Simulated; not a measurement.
# YAs, PBE: a self-consistent calculation at fixed positions

Program: an electronic-structure code (development build), plane waves with its own PAW datasets. The cell is a known structure type with other elements put in, then strained and with its atoms displaced. It was generated, and needn't be a real material.

## Input

Lengths are in Å, energies in eV and positions fractional. Keys for the starting density, mixing and convergence are left out.

```yaml
crystal:
  lattice:
    - [-0.040031, 2.987477, 2.993287]
    - [2.999996, -0.041954, 2.99521]
    - [3.009369, 2.998772, -0.051327]
  atoms:
    - { symbol: "Y", position: [0.969101, 0.063094, 0.970901] }
    - { symbol: As, position: [0.41334, 0.496835, 0.537718] }
kpoints:
  mp_grid: { grid: [5, 5, 5], shift: [0.0, 0.5, 0.5] }
magnetization:
  spin_polarized: false
scf:
  occupations: { method: fermi_dirac }
  lower_state_search: "off"
hamiltonian:
  pseudopotentials: { kind: paw }
  xc: pbe
basis:
  ecutwfc: 420
```

## Result

- Free energy: -8707.5836 eV per cell, -4353.7918 eV per atom (its zero depends on the PAW datasets)
- Energy extrapolated to zero smearing: -8707.5831 eV per cell
- Valence electrons: 26
- k-points at the start of the run: 63
- Spin: not polarised

Electrons near each atom are the smooth valence density's integral over a sphere (radii in Å: Y 1.40, As 1.40). The spheres may overlap, only waves up to 11 Å⁻¹ are summed, and the values aren't ionic charges.

| Atom | Electrons |
|---|---|
| Y 1 | 8.79 |
| As 2 | 14.18 |

Long-wave Fourier components of the smooth valence density, as its integral over the cell times exp(-iG·r), in electrons:

| h k l | d, Å | Re | Im |
|---|---|---|---|
| 0 0 1 | 3.514 | -4.83 | 3.77 |
| 0 1 0 | 3.500 | -5.51 | -2.60 |
| 1 0 0 | 3.497 | -3.54 | -4.61 |
| 1 1 1 | 3.435 | -4.43 | -3.68 |
| 0 1 1 | 3.024 | 15.1 | -3.31 |
| 1 1 0 | 3.019 | 13.6 | 4.40 |
| 1 0 1 | 3.014 | 14.5 | 4.99 |
| 1 0 -1 | 2.155 | 8.69 | 5.42 |
| 0 1 -1 | 2.152 | 10.1 | 0.16 |
| 1 -1 0 | 2.146 | 9.32 | 5.64 |
| 1 1 2 | 2.124 | 10.7 | 1.20 |
| 1 2 1 | 2.119 | 9.98 | 1.28 |
| 2 1 1 | 2.114 | 7.93 | 6.29 |
| 1 1 -1 | 1.836 | -2.23 | -5.50 |

This state isn't known to be the ground state.
